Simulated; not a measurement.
# HfI2, PBE: a self-consistent calculation at fixed positions

Program: an electronic-structure code (development build), plane waves with its own PAW datasets. The cell is a known structure type with other elements put in, then strained and with its atoms displaced. It was generated, and needn't be a real material.

## Input

Lengths are in Å, energies in eV and positions fractional. Keys for the starting density, mixing and convergence are left out.

```yaml
crystal:
  lattice:
    - [2.209141, 3.814582, 0.002249]
    - [-2.213262, 3.816961, -0.002289]
    - [0.007051, -3.6e-05, 6.855995]
  atoms:
    - { symbol: Hf, position: [0.98945, 0.986606, 0.957638] }
    - { symbol: I, position: [0.318291, 0.319672, 0.238289] }
    - { symbol: I, position: [0.622906, 0.667263, 0.791536] }
kpoints:
  mp_grid: { grid: [5, 5, 3], shift: [0.5, 0.0, 0.5] }
magnetization:
  spin_polarized: false
scf:
  occupations: { method: fermi_dirac }
  lower_state_search: "off"
hamiltonian:
  pseudopotentials: { kind: paw }
  xc: pbe
basis:
  ecutwfc: 420
```

## Result

- Free energy: -30747.5644 eV per cell, -10249.1881 eV per atom (its zero depends on the PAW datasets)
- Energy extrapolated to zero smearing: -30747.5156 eV per cell
- Valence electrons: 60
- k-points at the start of the run: 38
- Spin: not polarised

Electrons near each atom are the smooth valence density's integral over a sphere (radii in Å: Hf 1.40, I 1.40). The spheres may overlap, only waves up to 11 Å⁻¹ are summed, and the values aren't ionic charges.

| Atom | Electrons |
|---|---|
| Hf 1 | 23.91 |
| I 2 | 15.07 |
| I 3 | 15.23 |

Long-wave Fourier components of the smooth valence density, as its integral over the cell times exp(-iG·r), in electrons:

| h k l | d, Å | Re | Im |
|---|---|---|---|
| 0 0 1 | 6.856 | 27.8 | 5.70 |
| 0 1 0 | 3.828 | 8.65 | 1.18 |
| 1 0 0 | 3.825 | 6.13 | -1.29 |
| 1 1 0 | 3.816 | 8.77 | 0.52 |
| 0 0 2 | 3.428 | -4.64 | 13.5 |
| 0 1 -1 | 3.345 | 35.6 | -1.02 |
| 1 0 1 | 3.342 | -2.28 | 4.24 |
| 0 1 1 | 3.340 | -3.55 | 7.48 |
| 1 0 -1 | 3.337 | 33.1 | 0.55 |
| 1 1 -1 | 3.334 | -1.50 | -8.74 |
| 1 1 1 | 3.334 | 34.3 | 9.81 |
| 0 1 -2 | 2.556 | 26.2 | -3.89 |
| 1 0 2 | 2.555 | 17.5 | 8.71 |
| 0 1 2 | 2.551 | 15.0 | 8.59 |

This state isn't known to be the ground state.
